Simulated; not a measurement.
# RhSc, PBE0: a self-consistent calculation at fixed positions

Program: an electronic-structure code (development build), plane waves with its own PAW datasets. The cell is a known structure type with other elements put in, at an estimated volume. It was generated, and needn't be a real material.

## Input

Lengths are in Å, energies in eV and positions fractional. Keys for the starting density, mixing and convergence are left out.

```yaml
crystal:
  lattice:
    - [0.0, 2.553885, 2.553885]
    - [2.553885, 0.0, 2.553885]
    - [2.553885, 2.553885, 0.0]
  atoms:
    - { symbol: Rh, position: [0.5, 0.5, 0.5] }
    - { symbol: Sc, position: [0.0, 0.0, 0.0] }
kpoints:
  mp_grid: { grid: [4, 4, 4], shift: [0, 0, 0] }
magnetization:
  spin_polarized: false
scf:
  occupations: { method: fermi_dirac }
hamiltonian:
  pseudopotentials: { kind: paw }
  xc: pbe0
basis:
  ecutwfc: 420
```

## Result

The hybrid ran on the mesh above. Its free energy and density were then corrected to a 6×6×6 mesh, by adding the change that a PBE run showed between the two meshes.

- Free energy: -8541.5183 eV per cell, -4270.7591 eV per atom (its zero depends on the PAW datasets)
- Valence electrons: 28
- k-points at the start of the run: 8
- Spin: not polarised

Electrons near each atom are the smooth valence density's integral over a sphere (radii in Å: Rh 1.40, Sc 1.40). The spheres may overlap, only waves up to 11 Å⁻¹ are summed, and the values aren't ionic charges.

| Atom | Electrons |
|---|---|
| Rh 1 | 16.62 |
| Sc 2 | 9.91 |

Long-wave Fourier components of the smooth valence density, as the integral over the cell of the density times exp(-iG·r), in electrons:

| h k l | d, Å | Re | Im |
|---|---|---|---|
| 0 1 0 | 2.949 | -4.47 | 0.00 |
| 1 0 0 | 2.949 | -4.47 | 0.00 |
| 0 0 1 | 2.949 | -4.47 | 0.00 |
| 1 1 1 | 2.949 | -4.47 | 0.00 |
| 0 1 1 | 2.554 | 14.6 | 0.00 |
| 1 0 1 | 2.554 | 14.6 | 0.00 |
| 1 1 0 | 2.554 | 14.6 | 0.00 |
| 1 -1 0 | 1.806 | 9.11 | 0.00 |
| 0 1 -1 | 1.806 | 9.11 | 0.00 |
| 1 0 -1 | 1.806 | 9.11 | 0.00 |
| 1 2 1 | 1.806 | 9.11 | 0.00 |
| 2 1 1 | 1.806 | 9.11 | 0.00 |
| 1 1 2 | 1.806 | 9.11 | 0.00 |
| 0 2 1 | 1.540 | -1.47 | 0.00 |

This state isn't known to be the ground state.
